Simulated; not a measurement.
# PdCs2I6, r2SCAN: a self-consistent calculation at fixed positions

Program: an electronic-structure code (development build), plane waves with its own PAW datasets. The cell is strained, with displaced atoms. It was generated, and needn't be a real material.

## Input

Lengths are in Å, energies in eV and positions fractional. Keys for the starting density, mixing and convergence are left out.

```yaml
crystal:
  lattice:
    - [-4.3182, 4.161884, 4.555931]
    - [4.419365, -4.156523, 4.649113]
    - [4.639497, 4.47782, -4.550717]
  atoms:
    - { symbol: Pd, position: [0.021566, 0.012225, 0.01675] }
    - { symbol: Cs, position: [0.765314, 0.263327, 0.510619] }
    - { symbol: Cs, position: [0.247544, 0.745571, 0.49586] }
    - { symbol: I, position: [0.820254, 0.791166, 0.604357] }
    - { symbol: I, position: [0.786712, 0.18893, 0.994182] }
    - { symbol: I, position: [0.205778, 0.197908, 0.410931] }
    - { symbol: I, position: [0.187681, 0.788637, 0.007314] }
    - { symbol: I, position: [0.665404, 0.65787, 0.99922] }
    - { symbol: I, position: [0.362414, 0.353577, 0.00111] }
kpoints:
  mp_grid: { grid: [3, 3, 3], shift: [0.0, 0.5, 0.5] }
magnetization:
  spin_polarized: false
scf:
  occupations: { method: fermi_dirac }
  lower_state_search: "off"
hamiltonian:
  pseudopotentials: { kind: paw }
  xc: r2scan
basis:
  ecutwfc: 500
```

## Result

- Free energy: -63533.1343 eV per cell, -7059.2371 eV per atom (its zero depends on the PAW datasets)
- Energy extrapolated to zero smearing: -63533.1309 eV per cell
- Valence electrons: 138
- k-points at the start of the run: 14
- Spin: not polarised

Electrons near each atom are the smooth valence density's integral over a sphere (radii in Å: Pd 1.40, Cs 1.40, I 1.40). The spheres may overlap, only waves up to 11 Å⁻¹ are summed, and the values aren't ionic charges.

| Atom | Electrons |
|---|---|
| Pd 1 | 17.58 |
| Cs 2 | 6.68 |
| Cs 3 | 6.68 |
| I 4 | 15.13 |
| I 5 | 15.19 |
| I 6 | 15.16 |
| I 7 | 15.26 |
| I 8 | 15.02 |
| I 9 | 15.02 |

Long-wave Fourier components of the smooth valence density, as its integral over the cell times exp(-iG·r), in electrons:

| h k l | d, Å | Re | Im |
|---|---|---|---|
| 0 1 0 | 6.520 | 16.1 | 0.35 |
| 0 0 1 | 6.478 | 37.8 | -0.42 |
| 1 0 -1 | 6.380 | 16.6 | 1.63 |
| 1 0 0 | 6.293 | 19.1 | -0.80 |
| 0 1 -1 | 6.293 | 16.4 | 2.40 |
| 1 -1 0 | 6.025 | 37.3 | -5.90 |
| 1 1 -1 | 4.602 | 47.9 | 4.16 |
| 1 -1 -1 | 4.519 | 7.71 | 0.69 |
| 1 -1 1 | 4.311 | 8.11 | -0.80 |
| 0 1 1 | 3.795 | -10.3 | -1.19 |
| 1 1 0 | 3.780 | 18.5 | 2.02 |
| 1 0 -2 | 3.739 | -9.38 | 2.73 |
| 1 1 -2 | 3.724 | 17.0 | 3.53 |
| 1 0 1 | 3.686 | -14.7 | 1.10 |

This state isn't known to be the ground state.
